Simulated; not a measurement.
# Ir5Ce, r2SCAN: a self-consistent calculation at fixed positions

Program: an electronic-structure code (development build), plane waves with its own PAW datasets. The cell matches entry 1524079 of the Crystallography Open Database, at 1.020 times its volume per atom.

## Input

Lengths are in Å, energies in eV and positions fractional. Keys for the starting density, mixing and convergence are left out.

```yaml
crystal:
  lattice:
    - [5.31729814, 0.0, 0.0]
    - [-2.65864907, 4.60491911, 0.0]
    - [0.0, 0.0, 4.35692282]
  atoms:
    - { symbol: Ir, position: [0.3333, 0.6667, 0.0] }
    - { symbol: Ir, position: [0.6666, 0.3333, 0.0] }
    - { symbol: Ce, position: [0.0, 0.0, 0.0] }
    - { symbol: Ir, position: [0.5, 0.0, 0.5] }
    - { symbol: Ir, position: [0.5, 0.5, 0.5] }
    - { symbol: Ir, position: [0.0, 0.5, 0.5] }
kpoints:
  mp_grid: { grid: [4, 4, 4], shift: [0.0, 0.0, 0.5] }
magnetization:
  spin_polarized: true
scf:
  occupations: { method: fermi_dirac, width: 0.0193 }
hamiltonian:
  pseudopotentials: { kind: paw }
  xc: r2scan
basis:
  ecutwfc: 500
```

## Result

- Free energy: -66335.4697 eV per cell, -11055.9116 eV per atom (its zero depends on the PAW datasets)
- Energy extrapolated to zero smearing: -66335.4657 eV per cell
- Valence electrons: 97
- k-points at the start of the run: 14
- Spin: collinear
- Total spin moment of the cell: about 0.7 μB

Electrons near each atom are the smooth valence density's integral over a sphere (radii in Å: Ir 1.40, Ce 1.40). The spheres may overlap, only waves up to 11 Å⁻¹ are summed, and the values aren't ionic charges. The spin moments are the program's own, from other spheres that don't overlap.

| Atom | Electrons | Spin moment, μB |
|---|---|---|
| Ir 1 | 16.14 | 0.01 |
| Ir 2 | 16.14 | 0.01 |
| Ce 3 | 9.27 | 0.42 |
| Ir 4 | 16.17 | 0.04 |
| Ir 5 | 16.17 | 0.04 |
| Ir 6 | 16.17 | 0.04 |

Long-wave Fourier components of the smooth valence density, as the integral over the cell of the density times exp(-iG·r), in electrons:

| h k l | d, Å | Re | Im |
|---|---|---|---|
| 0 1 0 | 4.605 | -19.1 | 0.00 |
| 1 0 0 | 4.605 | -19.1 | 0.00 |
| 1 -1 0 | 4.605 | -19.1 | 0.00 |
| 0 0 1 | 4.357 | -5.60 | 0.00 |
| 0 1 1 | 3.165 | 4.87 | 0.00 |
| 0 1 -1 | 3.165 | 4.87 | 0.00 |
| 1 0 1 | 3.165 | 4.86 | 0.00 |
| 1 0 -1 | 3.165 | 4.86 | 0.00 |
| 1 -1 1 | 3.165 | 4.86 | 0.00 |
| 1 -1 -1 | 3.165 | 4.86 | 0.00 |
| 1 1 0 | 2.659 | 12.0 | 0.01 |
| 1 -2 0 | 2.659 | 12.0 | 0.01 |
| 2 -1 0 | 2.659 | 12.0 | 0.01 |
| 0 2 0 | 2.303 | 16.7 | 0.00 |

This state isn't known to be the ground state. An open f shell has many self-consistent states, and a run often ends in a higher one.
